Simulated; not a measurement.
# Se3Na4K4, r2SCAN: a self-consistent calculation at fixed positions

Program: an electronic-structure code (development build), plane waves with its own PAW datasets. The cell is a crystal's, with a point defect. It was generated, and needn't be a real material.

## Input

Lengths are in Å, energies in eV and positions fractional. Keys for the starting density, mixing and convergence are left out.

```yaml
crystal:
  lattice:
    - [7.852265, -0.058741, 0.176323]
    - [-0.035093, 4.78974, -0.070939]
    - [0.189181, -0.127402, 8.570529]
  atoms:
    - { symbol: Se, position: [0.214418, 0.239446, 0.408499] }
    - { symbol: Se, position: [0.272728, 0.744408, 0.881293] }
    - { symbol: Se, position: [0.719344, 0.226079, 0.11441] }
    - { symbol: Na, position: [0.356113, 0.246743, 0.058957] }
    - { symbol: Na, position: [0.151035, 0.718047, 0.578411] }
    - { symbol: Na, position: [0.85199, 0.242687, 0.420687] }
    - { symbol: Na, position: [0.647638, 0.734369, 0.920277] }
    - { symbol: K, position: [0.473699, 0.246186, 0.699739] }
    - { symbol: K, position: [0.004354, 0.706908, 0.189106] }
    - { symbol: K, position: [0.985557, 0.249585, 0.821306] }
    - { symbol: K, position: [0.505696, 0.751985, 0.312674] }
kpoints:
  mp_grid: { grid: [3, 4, 2], shift: [0.5, 0.0, 0.5] }
magnetization:
  spin_polarized: false
scf:
  occupations: { method: fermi_dirac }
  lower_state_search: "off"
hamiltonian:
  pseudopotentials: { kind: paw }
  xc: r2scan
basis:
  ecutwfc: 500
```

## Result

- Free energy: -28569.4086 eV per cell, -2597.2190 eV per atom (its zero depends on the PAW datasets)
- Energy extrapolated to zero smearing: -28569.4017 eV per cell
- Valence electrons: 120
- k-points at the start of the run: 12
- Spin: not polarised

Electrons near each atom are the smooth valence density's integral over a sphere (radii in Å: Se 1.40, Na 1.40, K 1.40). The spheres may overlap, only waves up to 11 Å⁻¹ are summed, and the values aren't ionic charges.

| Atom | Electrons |
|---|---|
| Se 1 | 15.07 |
| Se 2 | 15.09 |
| Se 3 | 15.07 |
| Na 4 | 8.27 |
| Na 5 | 8.33 |
| Na 6 | 8.28 |
| Na 7 | 8.27 |
| K 8 | 7.86 |
| K 9 | 7.84 |
| K 10 | 7.86 |
| K 11 | 7.84 |

Long-wave Fourier components of the smooth valence density, as its integral over the cell times exp(-iG·r), in electrons:

| h k l | d, Å | Re | Im |
|---|---|---|---|
| 0 0 1 | 8.561 | 11.1 | -6.98 |
| 1 0 0 | 7.846 | -1.90 | -15.3 |
| 1 0 1 | 5.916 | 0.20 | 10.1 |
| 1 0 -1 | 5.661 | -25.2 | 14.4 |
| 0 1 0 | 4.788 | -0.85 | -13.9 |
| 0 0 2 | 4.281 | 7.56 | 14.7 |
| 0 1 -1 | 4.232 | 14.9 | 11.2 |
| 0 1 1 | 4.128 | -14.3 | 7.74 |
| 1 -1 0 | 4.112 | -14.6 | 4.87 |
| 1 1 0 | 4.062 | 9.93 | -0.24 |
| 2 0 0 | 3.923 | -19.9 | -4.17 |
| 1 0 2 | 3.830 | 17.2 | -2.72 |
| 1 -1 1 | 3.779 | -9.19 | -7.25 |
| 1 0 -2 | 3.690 | -15.3 | -7.34 |

This state isn't known to be the ground state.
